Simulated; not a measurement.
# Ag2Hg2As2S6, r2SCAN: a self-consistent calculation at fixed positions

Program: an electronic-structure code (development build), plane waves with its own PAW datasets. The cell is strained, with displaced atoms. It was generated, and needn't be a real material.

## Input

Lengths are in Å, energies in eV and positions fractional. Keys for the starting density, mixing and convergence are left out.

```yaml
crystal:
  lattice:
    - [-7.683671, -0.007919, 0.033823]
    - [-1.422234, -5.622824, 2.991666]
    - [-1.410675, 5.628911, 3.008518]
  atoms:
    - { symbol: Ag, position: [0.718333, 0.984734, 0.007454] }
    - { symbol: Ag, position: [0.240949, 0.978325, 0.961789] }
    - { symbol: Hg, position: [0.180964, 0.697351, 0.342577] }
    - { symbol: Hg, position: [0.706681, 0.33205, 0.673361] }
    - { symbol: As, position: [0.714052, 0.694925, 0.398244] }
    - { symbol: As, position: [0.22989, 0.374556, 0.625141] }
    - { symbol: S, position: [0.551664, 0.448001, 0.465418] }
    - { symbol: S, position: [0.098728, 0.404913, 0.395835] }
    - { symbol: S, position: [0.005149, 0.169104, 0.724923] }
    - { symbol: S, position: [0.523729, 0.77633, 0.199468] }
    - { symbol: S, position: [0.604886, 0.989662, 0.698482] }
    - { symbol: S, position: [0.069251, 0.760182, 0.027631] }
kpoints:
  mp_grid: { grid: [3, 4, 4], shift: [0.5, 0.5, 0.5] }
magnetization:
  spin_polarized: false
scf:
  occupations: { method: fermi_dirac }
  lower_state_search: "off"
hamiltonian:
  pseudopotentials: { kind: paw }
  xc: r2scan
basis:
  ecutwfc: 500
```

## Result

- Free energy: -58025.6569 eV per cell, -4835.4714 eV per atom (its zero depends on the PAW datasets)
- Energy extrapolated to zero smearing: -58025.6567 eV per cell
- Valence electrons: 144
- k-points at the start of the run: 24
- Spin: not polarised

Electrons near each atom are the smooth valence density's integral over a sphere (radii in Å: Ag 1.40, Hg 1.40, As 1.40, S 1.32). The spheres may overlap, only waves up to 11 Å⁻¹ are summed, and the values aren't ionic charges.

| Atom | Electrons |
|---|---|
| Ag 1 | 17.98 |
| Ag 2 | 18.07 |
| Hg 3 | 18.66 |
| Hg 4 | 18.72 |
| As 5 | 14.88 |
| As 6 | 14.21 |
| S 7 | 5.46 |
| S 8 | 5.69 |
| S 9 | 5.27 |
| S 10 | 5.30 |
| S 11 | 6.21 |
| S 12 | 5.44 |

Long-wave Fourier components of the smooth valence density, as the integral over the cell of the density times exp(-iG·r), in electrons:

| h k l | d, Å | Re | Im |
|---|---|---|---|
| 1 0 0 | 6.934 | -1.08 | 0.74 |
| 0 1 -1 | 5.626 | 8.43 | 3.01 |
| 0 0 1 | 5.292 | -8.36 | 5.27 |
| 1 0 1 | 5.283 | -8.06 | -5.16 |
| 1 1 0 | 5.282 | 5.06 | 6.23 |
| 0 1 0 | 5.279 | 5.16 | 9.47 |
| 1 1 -1 | 4.375 | -4.46 | -7.49 |
| 1 -1 1 | 4.362 | -2.49 | -2.68 |
| 1 0 -1 | 3.599 | 8.05 | 1.75 |
| 2 1 0 | 3.594 | 1.06 | 2.35 |
| 1 -1 0 | 3.592 | -9.52 | 2.21 |
| 2 0 1 | 3.591 | -5.35 | 2.81 |
| 2 0 0 | 3.467 | -54.8 | -43.8 |
| 1 1 1 | 3.318 | 6.70 | 2.47 |

This state isn't known to be the ground state.
